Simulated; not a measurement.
# Ga6Sb6, a composed functional: a self-consistent calculation at fixed positions

Program: an electronic-structure code (development build), plane waves with its own PAW datasets. The cell is a slab in vacuum. It was generated, and needn't be a real material.

## Input

Lengths are in Å, energies in eV and positions fractional. Keys for the starting density, mixing and convergence are left out.

```yaml
crystal:
  lattice:
    - [4.458611, 0.0, 0.0]
    - [1.904873, -7.291608, 0.0]
    - [0.0, 0.0, 26.03387068]
  atoms:
    - { symbol: Ga, position: [0.184079, 0.301535, 0.33708986] }
    - { symbol: Ga, position: [0.436712, 0.760821, 0.40665603] }
    - { symbol: Ga, position: [0.688997, 0.211853, 0.47015339] }
    - { symbol: Ga, position: [0.991867, 0.672401, 0.53712988] }
    - { symbol: Ga, position: [0.266667, 0.117703, 0.61432593] }
    - { symbol: Ga, position: [0.557433, 0.585694, 0.67350226] }
    - { symbol: Sb, position: [0.360776, 0.925453, 0.32649774] }
    - { symbol: Sb, position: [0.614985, 0.396485, 0.3956153] }
    - { symbol: Sb, position: [0.923737, 0.812836, 0.4520282] }
    - { symbol: Sb, position: [0.161036, 0.272314, 0.52727335] }
    - { symbol: Sb, position: [0.443335, 0.791843, 0.59325235] }
    - { symbol: Sb, position: [0.720551, 0.219882, 0.66032133] }
kpoints:
  mp_grid: { grid: [4, 3, 1], shift: [0.0, 0.0, 0.0] }
magnetization:
  spin_polarized: false
scf:
  occupations: { method: fermi_dirac, width: 0.0157 }
  lower_state_search: "off"
hamiltonian:
  pseudopotentials: { kind: paw }
  xc: { exchange: r2scan, correlation: pbe }
efield:
  axis: 3
  dipole_correction: true
basis:
  ecutwfc: 500
```

## Result

- Free energy: -61725.9999 eV per cell, -5143.8333 eV per atom (its zero depends on the PAW datasets)
- Energy extrapolated to zero smearing: -61725.9988 eV per cell
- Valence electrons: 168
- k-points at the start of the run: 7
- Spin: not polarised

Electrons near each atom are the smooth valence density's integral over a sphere (radii in Å: Ga 1.40, Sb 1.40). The spheres may overlap, only waves up to 11 Å⁻¹ are summed, and the values aren't ionic charges.

| Atom | Electrons |
|---|---|
| Ga 1 | 11.73 |
| Ga 2 | 12.29 |
| Ga 3 | 12.10 |
| Ga 4 | 11.96 |
| Ga 5 | 12.24 |
| Ga 6 | 11.77 |
| Sb 7 | 13.06 |
| Sb 8 | 13.23 |
| Sb 9 | 13.27 |
| Sb 10 | 13.14 |
| Sb 11 | 13.23 |
| Sb 12 | 13.14 |

Long-wave Fourier components of the smooth valence density, as its integral over the cell times exp(-iG·r), in electrons:

| h k l | d, Å | Re | Im |
|---|---|---|---|
| 0 0 1 | 26.034 | -126 | -0.99 |
| 0 0 2 | 13.017 | 37.0 | 1.75 |
| 0 0 3 | 8.678 | 28.5 | -2.70 |
| 0 1 0 | 7.292 | 3.66 | -5.62 |
| 0 1 1 | 7.021 | 0.33 | -2.69 |
| 0 1 -1 | 7.021 | -5.12 | 5.74 |
| 0 0 4 | 6.508 | -33.4 | 4.16 |
| 0 1 2 | 6.362 | -3.66 | 4.70 |
| 0 1 -2 | 6.362 | 3.21 | 8.25 |
| 0 1 3 | 5.582 | 4.29 | 3.23 |
| 0 1 -3 | 5.582 | 0.04 | -21.4 |
| 0 0 5 | 5.207 | 1.34 | -5.08 |
| 0 1 4 | 4.856 | -3.01 | -11.2 |
| 0 1 -4 | 4.856 | -2.59 | 11.6 |

This state isn't known to be the ground state.
